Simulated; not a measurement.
# S8Re4, a composed functional: a self-consistent calculation at fixed positions

Program: an electronic-structure code (development build), plane waves with its own PAW datasets. The cell is a known structure type with other elements put in, at an estimated volume. It was generated, and needn't be a real material.

## Input

Lengths are in Å, energies in eV and positions fractional. Keys for the starting density, mixing and convergence are left out.

```yaml
crystal:
  lattice:
    - [6.43893037, 0.0, 0.0]
    - [-1.62915277, 6.10992946, 0.0]
    - [-0.20426466, -3.27442488, 5.53196493]
  atoms:
    - { symbol: S, position: [0.7089, 0.4893, 0.1221] }
    - { symbol: S, position: [0.2911, 0.5107, 0.8779] }
    - { symbol: S, position: [0.2228, 0.4875, 0.36] }
    - { symbol: S, position: [0.7772, 0.5125, 0.64] }
    - { symbol: Re, position: [0.4937, 0.3038, 0.302] }
    - { symbol: Re, position: [0.5063, 0.6962, 0.698] }
    - { symbol: S, position: [0.222, 0.983, 0.362] }
    - { symbol: S, position: [0.778, 0.017, 0.638] }
    - { symbol: Re, position: [0.4943, 0.7474, 0.3027] }
    - { symbol: Re, position: [0.5057, 0.2526, 0.6973] }
    - { symbol: S, position: [0.7089, 0.9893, 0.1221] }
    - { symbol: S, position: [0.2911, 0.0107, 0.8779] }
kpoints:
  mp_grid: { grid: [3, 4, 3], shift: [0.0, 0.5, 0.0] }
magnetization:
  spin_polarized: false
scf:
  occupations: { method: fermi_dirac }
  lower_state_search: "off"
hamiltonian:
  pseudopotentials: { kind: paw }
  xc: { exchange: { pbe: 0.88, b88: 0.12 }, correlation: vwn5 }
basis:
  ecutwfc: 420
```

## Result

- Free energy: -51201.3801 eV per cell, -4266.7817 eV per atom (its zero depends on the PAW datasets)
- Energy extrapolated to zero smearing: -51201.3777 eV per cell
- Valence electrons: 108
- k-points at the start of the run: 18
- Spin: not polarised

Electrons near each atom are the smooth valence density's integral over a sphere (radii in Å: S 1.32, Re 1.40). The spheres may overlap, only waves up to 11 Å⁻¹ are summed, and the values aren't ionic charges.

| Atom | Electrons |
|---|---|
| S 1 | 5.67 |
| S 2 | 5.67 |
| S 3 | 5.77 |
| S 4 | 5.77 |
| Re 5 | 14.15 |
| Re 6 | 14.15 |
| S 7 | 5.46 |
| S 8 | 5.46 |
| Re 9 | 14.06 |
| Re 10 | 14.06 |
| S 11 | 5.44 |
| S 12 | 5.44 |

Long-wave Fourier components of the smooth valence density, as its integral over the cell times exp(-iG·r), in electrons:

| h k l | d, Å | Re | Im |
|---|---|---|---|
| 1 0 0 | 6.114 | -52.5 | 0.00 |
| 0 0 1 | 5.532 | -14.4 | 0.00 |
| 0 1 -1 | 5.437 | 1.26 | 0.00 |
| 0 1 0 | 5.258 | -8.37 | 0.00 |
| 1 -1 0 | 4.794 | 7.99 | 0.00 |
| 1 0 -1 | 4.541 | 12.6 | 0.00 |
| 1 -1 1 | 4.381 | -0.87 | 0.00 |
| 1 1 -1 | 3.805 | -1.78 | 0.00 |
| 1 0 1 | 3.770 | 6.48 | 0.00 |
| 1 1 0 | 3.485 | 6.86 | 0.00 |
| 0 1 -2 | 3.214 | 5.92 | 0.00 |
| 1 -1 -1 | 3.158 | -3.14 | 0.00 |
| 0 1 1 | 3.103 | 3.03 | 0.00 |
| 2 -1 0 | 3.096 | -6.08 | 0.00 |

This state isn't known to be the ground state.
